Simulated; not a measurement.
# Pr2GeMgO6, r2SCAN: a self-consistent calculation at fixed positions

Program: an electronic-structure code (development build), plane waves with its own PAW datasets. The cell is a known structure type with other elements put in, at an estimated volume. It was generated, and needn't be a real material.

## Input

Lengths are in Å, energies in eV and positions fractional. Keys for the starting density, mixing and convergence are left out.

```yaml
crystal:
  lattice:
    - [2.745739, 1.585252, 4.426226]
    - [-2.745739, 1.585252, 4.426226]
    - [0.0, -3.170503, 4.426226]
  atoms:
    - { symbol: Pr, position: [0.752, 0.752, 0.752] }
    - { symbol: Ge, position: [0.503, 0.503, 0.503] }
    - { symbol: Mg, position: [0.0, 0.0, 0.0] }
    - { symbol: O, position: [0.69, 0.255, 0.789] }
    - { symbol: O, position: [0.789, 0.69, 0.255] }
    - { symbol: O, position: [0.255, 0.789, 0.69] }
    - { symbol: O, position: [0.208, 0.324, 0.735] }
    - { symbol: O, position: [0.735, 0.208, 0.324] }
    - { symbol: O, position: [0.324, 0.735, 0.208] }
    - { symbol: Pr, position: [0.248, 0.248, 0.248] }
kpoints:
  mp_grid: { grid: [4, 4, 4], shift: [0.0, 0.0, 0.0] }
magnetization:
  spin_polarized: false
scf:
  occupations: { method: fermi_dirac }
hamiltonian:
  pseudopotentials: { kind: paw }
  xc: r2scan
basis:
  ecutwfc: 500
```

## Result

- Free energy: -23549.8607 eV per cell, -2354.9861 eV per atom (its zero depends on the PAW datasets)
- Energy extrapolated to zero smearing: -23549.4932 eV per cell
- Valence electrons: 86
- k-points at the start of the run: 36 (the crystal's symmetry wasn't imposed)
- Spin: not polarised

Electrons near each atom are the smooth valence density's integral over a sphere (radii in Å: Pr 1.40, Ge 1.40, Mg 1.40, O 0.95). The spheres may overlap, only waves up to 11 Å⁻¹ are summed, and the values aren't ionic charges.

| Atom | Electrons |
|---|---|
| Pr 1 | 10.29 |
| Ge 2 | 15.09 |
| Mg 3 | 9.87 |
| O 4 | 5.80 |
| O 5 | 5.80 |
| O 6 | 5.80 |
| O 7 | 5.80 |
| O 8 | 5.80 |
| O 9 | 5.80 |
| Pr 10 | 10.27 |

Long-wave Fourier components of the smooth valence density, as its integral over the cell times exp(-iG·r), in electrons:

| h k l | d, Å | Re | Im |
|---|---|---|---|
| 1 0 0 | 4.477 | -5.21 | 0.41 |
| 0 1 0 | 4.477 | -5.21 | 0.41 |
| 0 0 1 | 4.477 | -5.21 | 0.41 |
| 1 1 1 | 4.426 | -7.00 | 0.63 |
| 1 0 1 | 3.866 | 12.9 | 0.23 |
| 0 1 1 | 3.866 | 12.9 | 0.23 |
| 1 1 0 | 3.866 | 12.9 | 0.23 |
| 1 -1 0 | 2.746 | 16.3 | 0.75 |
| 1 0 -1 | 2.746 | 16.3 | -0.75 |
| 0 1 -1 | 2.746 | 16.3 | 0.75 |
| 2 1 1 | 2.722 | 18.2 | -0.14 |
| 1 2 1 | 2.722 | 18.2 | -0.14 |
| 1 1 2 | 2.722 | 18.2 | -0.14 |
| 1 -1 1 | 2.341 | -0.81 | -0.48 |

This state isn't known to be the ground state.
